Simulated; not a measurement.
# N3Ta, PBE: a self-consistent calculation at fixed positions

Program: an electronic-structure code (development build), plane waves with its own PAW datasets. The cell is a crystal's, with a point defect. It was generated, and needn't be a real material.

## Input

Lengths are in Å, energies in eV and positions fractional. Keys for the starting density, mixing and convergence are left out.

```yaml
crystal:
  lattice:
    - [3.443321, 0.01405, -0.019629]
    - [0.01405, 3.400971, -0.007939]
    - [-0.019629, -0.007939, 3.431104]
  atoms:
    - { symbol: "N", position: [0.045742, 0.481262, 0.523585] }
    - { symbol: "N", position: [0.520848, 0.985856, 0.54497] }
    - { symbol: Ta, position: [0.505124, 0.510369, 0.014704] }
    - { symbol: "N", position: [0.980396, 0.003073, 0.003831] }
kpoints:
  mp_grid: { grid: [5, 5, 5], shift: [0.5, 0.5, 0.0] }
magnetization:
  spin_polarized: false
scf:
  occupations: { method: fermi_dirac }
  lower_state_search: "off"
hamiltonian:
  pseudopotentials: { kind: paw }
  xc: pbe
basis:
  ecutwfc: 420
```

## Result

- Free energy: -11078.9296 eV per cell, -2769.7324 eV per atom (its zero depends on the PAW datasets)
- Energy extrapolated to zero smearing: -11078.8983 eV per cell
- Valence electrons: 28
- k-points at the start of the run: 63
- Spin: not polarised

Electrons near each atom are the smooth valence density's integral over a sphere (radii in Å: N 1.02, Ta 1.40). The spheres may overlap, only waves up to 11 Å⁻¹ are summed, and the values aren't ionic charges.

| Atom | Electrons |
|---|---|
| N 1 | 4.55 |
| N 2 | 4.56 |
| Ta 3 | 10.90 |
| N 4 | 4.55 |

Long-wave Fourier components of the smooth valence density, as its integral over the cell times exp(-iG·r), in electrons:

| h k l | d, Å | Re | Im |
|---|---|---|---|
| 1 0 0 | 3.443 | -3.89 | 0.12 |
| 0 0 1 | 3.431 | 3.88 | 0.80 |
| 0 1 0 | 3.401 | -3.67 | 0.33 |
| 1 0 -1 | 2.444 | -2.18 | 0.92 |
| 1 1 0 | 2.429 | 2.12 | 0.38 |
| 0 1 -1 | 2.421 | -2.00 | -0.34 |
| 1 0 1 | 2.417 | -2.02 | 0.86 |
| 0 1 1 | 2.410 | -1.97 | 1.03 |
| 1 -1 0 | 2.410 | 2.31 | 2.18 |
| 1 1 -1 | 1.993 | 9.26 | 0.66 |
| 1 -1 -1 | 1.976 | 9.07 | 0.39 |
| 1 1 1 | 1.972 | 8.91 | -1.71 |
| 1 -1 1 | 1.968 | 8.58 | -1.91 |
| 2 0 0 | 1.722 | 6.45 | -0.96 |

This state isn't known to be the ground state.
